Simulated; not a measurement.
# ReBa2O6Ca, r2SCAN: a self-consistent calculation at fixed positions

Program: an electronic-structure code (development build), plane waves with its own PAW datasets. The cell is a slab in vacuum. It was generated, and needn't be a real material.

## Input

Lengths are in Å, energies in eV and positions fractional. Keys for the starting density, mixing and convergence are left out.

```yaml
crystal:
  lattice:
    - [5.865837, 0.0, 0.0]
    - [2.362834, -9.926715, 0.0]
    - [0.0, 0.0, 10.198721]
  atoms:
    - { symbol: Re, position: [0.032588, 0.044968, 0.022618] }
    - { symbol: Ba, position: [0.494805, 0.135619, 0.225789] }
    - { symbol: Ba, position: [0.848522, 0.411385, 0.095106] }
    - { symbol: O, position: [0.461077, 0.644833, 0.223554] }
    - { symbol: O, position: [0.982188, 0.628949, 0.231107] }
    - { symbol: O, position: [0.901874, 0.907374, 0.092011] }
    - { symbol: O, position: [0.356432, 0.932947, 0.083138] }
    - { symbol: O, position: [0.345081, 0.421794, 0.111773] }
    - { symbol: O, position: [0.004289, 0.128199, 0.203894] }
    - { symbol: Ca, position: [0.693193, 0.773241, 0.154852] }
kpoints:
  mp_grid: { grid: [3, 2, 1], shift: [0.5, 0.0, 0.0] }
magnetization:
  spin_polarized: false
scf:
  occupations: { method: fermi_dirac }
  lower_state_search: "off"
hamiltonian:
  pseudopotentials: { kind: paw }
  xc: r2scan
basis:
  ecutwfc: 500
```

## Result

- Free energy: -28032.8243 eV per cell, -2803.2824 eV per atom (its zero depends on the PAW datasets)
- Energy extrapolated to zero smearing: -28032.5437 eV per cell
- Valence electrons: 81
- k-points at the start of the run: 4
- Spin: not polarised

Electrons near each atom are the smooth valence density's integral over a sphere (radii in Å: Re 1.40, Ba 1.40, O 0.95, Ca 1.40). The spheres may overlap, only waves up to 11 Å⁻¹ are summed, and the values aren't ionic charges.

| Atom | Electrons |
|---|---|
| Re 1 | 13.56 |
| Ba 2 | 7.28 |
| Ba 3 | 7.28 |
| O 4 | 5.32 |
| O 5 | 5.38 |
| O 6 | 5.64 |
| O 7 | 5.53 |
| O 8 | 5.35 |
| O 9 | 5.55 |
| Ca 10 | 8.76 |

Long-wave Fourier components of the smooth valence density, as the integral over the cell of the density times exp(-iG·r), in electrons:

| h k l | d, Å | Re | Im |
|---|---|---|---|
| 0 0 1 | 10.199 | 45.8 | -51.0 |
| 0 1 0 | 9.927 | 14.2 | 1.91 |
| 0 1 1 | 7.114 | 18.0 | -2.81 |
| 0 1 -1 | 7.114 | 8.91 | 1.45 |
| 1 0 0 | 5.706 | 10.1 | 3.26 |
| 1 1 0 | 5.532 | 3.42 | -7.60 |
| 0 0 2 | 5.099 | -4.98 | -40.3 |
| 1 0 1 | 4.980 | 15.1 | 1.41 |
| 1 0 -1 | 4.980 | 7.49 | 0.61 |
| 0 2 0 | 4.963 | 11.5 | -7.34 |
| 1 1 1 | 4.862 | 5.96 | -3.34 |
| 1 1 -1 | 4.862 | 8.29 | -12.4 |
| 0 1 2 | 4.536 | 15.2 | -9.52 |
| 0 1 -2 | 4.536 | 7.46 | -0.91 |

This state isn't known to be the ground state.
